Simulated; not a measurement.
# K2TeCl6, RPBE: a self-consistent calculation at fixed positions

Program: an electronic-structure code (development build), plane waves with its own PAW datasets. The cell is a known structure type with other elements put in, then strained and with its atoms displaced. It was generated, and needn't be a real material.

## Input

Lengths are in Å, energies in eV and positions fractional. Keys for the starting density, mixing and convergence are left out.

```yaml
crystal:
  lattice:
    - [-0.083675, 4.811909, 4.97642]
    - [4.656891, 0.004996, 4.887749]
    - [4.789924, 4.85627, -0.128036]
  atoms:
    - { symbol: K, position: [0.27282, 0.252009, 0.220464] }
    - { symbol: K, position: [0.750429, 0.752799, 0.735462] }
    - { symbol: Te, position: [0.971775, 0.024704, 0.963541] }
    - { symbol: Cl, position: [0.767756, 0.248013, 0.261098] }
    - { symbol: Cl, position: [0.241353, 0.753371, 0.260819] }
    - { symbol: Cl, position: [0.219613, 0.769735, 0.75092] }
    - { symbol: Cl, position: [0.79458, 0.235442, 0.737973] }
    - { symbol: Cl, position: [0.257506, 0.268159, 0.727614] }
    - { symbol: Cl, position: [0.766321, 0.767657, 0.264147] }
kpoints:
  mp_grid: { grid: [3, 3, 3], shift: [0.5, 0.5, 0.5] }
magnetization:
  spin_polarized: false
scf:
  occupations: { method: gaussian, width: 0.0583 }
  lower_state_search: "off"
hamiltonian:
  pseudopotentials: { kind: paw }
  xc: rpbe
basis:
  ecutwfc: 420
```

## Result

- Free energy: -16578.8538 eV per cell, -1842.0949 eV per atom (its zero depends on the PAW datasets)
- Energy extrapolated to zero smearing: -16578.8538 eV per cell
- Valence electrons: 76
- k-points at the start of the run: 14
- Spin: not polarised

Electrons near each atom are the smooth valence density's integral over a sphere (radii in Å: K 1.40, Te 1.40, Cl 1.28). The spheres may overlap, only waves up to 11 Å⁻¹ are summed, and the values aren't ionic charges.

| Atom | Electrons |
|---|---|
| K 1 | 7.80 |
| K 2 | 7.81 |
| Te 3 | 14.70 |
| Cl 4 | 6.27 |
| Cl 5 | 6.26 |
| Cl 6 | 6.39 |
| Cl 7 | 6.67 |
| Cl 8 | 6.24 |
| Cl 9 | 6.30 |

Long-wave Fourier components of the smooth valence density, as its integral over the cell times exp(-iG·r), in electrons:

| h k l | d, Å | Re | Im |
|---|---|---|---|
| 0 0 1 | 5.730 | 11.0 | 2.68 |
| 1 0 0 | 5.660 | 15.9 | 1.91 |
| 1 1 1 | 5.535 | 13.7 | 2.46 |
| 0 1 0 | 5.525 | 14.4 | -1.92 |
| 1 1 0 | 4.992 | 9.88 | 2.52 |
| 1 0 1 | 4.831 | 8.55 | 4.66 |
| 0 1 1 | 4.762 | 9.46 | -0.27 |
| 1 0 -1 | 3.525 | 12.7 | -3.73 |
| 0 1 -1 | 3.485 | 12.3 | -4.92 |
| 2 1 1 | 3.458 | 12.6 | 7.34 |
| 1 1 2 | 3.409 | 11.5 | 7.14 |
| 1 -1 0 | 3.374 | 13.0 | 3.37 |
| 1 2 1 | 3.372 | 13.4 | 4.14 |
| 1 1 -1 | 3.035 | 7.76 | -1.68 |

This state isn't known to be the ground state.
